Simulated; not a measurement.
# BaAg2Sb2, a composed functional: a self-consistent calculation at fixed positions

Program: an electronic-structure code (development build), plane waves with its own PAW datasets. The cell is a known structure type with other elements put in, then strained and with its atoms displaced. It was generated, and needn't be a real material.

## Input

Lengths are in Å, energies in eV and positions fractional. Keys for the starting density, mixing and convergence are left out.

```yaml
crystal:
  lattice:
    - [0.012625, 4.968412, -0.025335]
    - [5.011594, 0.012625, -0.01082]
    - [2.524875, 2.520409, -5.901944]
  atoms:
    - { symbol: Ba, position: [0.998965, 0.016399, 0.976651] }
    - { symbol: Ag, position: [0.692125, 0.236118, 0.528755] }
    - { symbol: Ag, position: [0.235907, 0.733523, 0.475529] }
    - { symbol: Sb, position: [0.359222, 0.341554, 0.244003] }
    - { symbol: Sb, position: [0.58608, 0.647954, 0.743324] }
kpoints:
  mp_grid: { grid: [4, 4, 3], shift: [0.0, 0.0, 0.0] }
magnetization:
  spin_polarized: false
scf:
  occupations: { method: cold, width: 0.0174 }
  lower_state_search: "off"
hamiltonian:
  pseudopotentials: { kind: paw }
  xc: { exchange: r2scan, correlation: pbesol }
basis:
  ecutwfc: 500
```

## Result

- Free energy: -34219.0428 eV per cell, -6843.8086 eV per atom (its zero depends on the PAW datasets)
- Energy extrapolated to zero smearing: -34219.0427 eV per cell
- Valence electrons: 78
- k-points at the start of the run: 26
- Spin: not polarised

Electrons near each atom are the smooth valence density's integral over a sphere (radii in Å: Ba 1.40, Ag 1.40, Sb 1.40). The spheres may overlap, only waves up to 11 Å⁻¹ are summed, and the values aren't ionic charges.

| Atom | Electrons |
|---|---|
| Ba 1 | 7.32 |
| Ag 2 | 18.04 |
| Ag 3 | 18.02 |
| Sb 4 | 13.12 |
| Sb 5 | 13.15 |

Long-wave Fourier components of the smooth valence density, as its integral over the cell times exp(-iG·r), in electrons:

| h k l | d, Å | Re | Im |
|---|---|---|---|
| 0 0 1 | 5.884 | -26.4 | 1.48 |
| 0 1 1 | 4.618 | -7.77 | -0.69 |
| 0 1 0 | 4.604 | -7.75 | -1.09 |
| 1 0 1 | 4.594 | -10.0 | -2.51 |
| 1 0 0 | 4.560 | -15.7 | -3.97 |
| 1 1 1 | 3.537 | -3.05 | -3.48 |
| 1 -1 0 | 3.519 | -4.04 | -0.46 |
| 0 1 2 | 3.095 | 5.24 | 1.27 |
| 1 0 2 | 3.094 | 21.9 | 5.53 |
| 0 1 -1 | 3.082 | 14.4 | -1.44 |
| 1 0 -1 | 3.063 | 22.7 | 2.92 |
| 1 1 2 | 3.045 | 29.2 | 8.49 |
| 1 -1 1 | 3.026 | 24.2 | 3.05 |
| 1 1 0 | 3.018 | 25.5 | 7.28 |

This state isn't known to be the ground state.
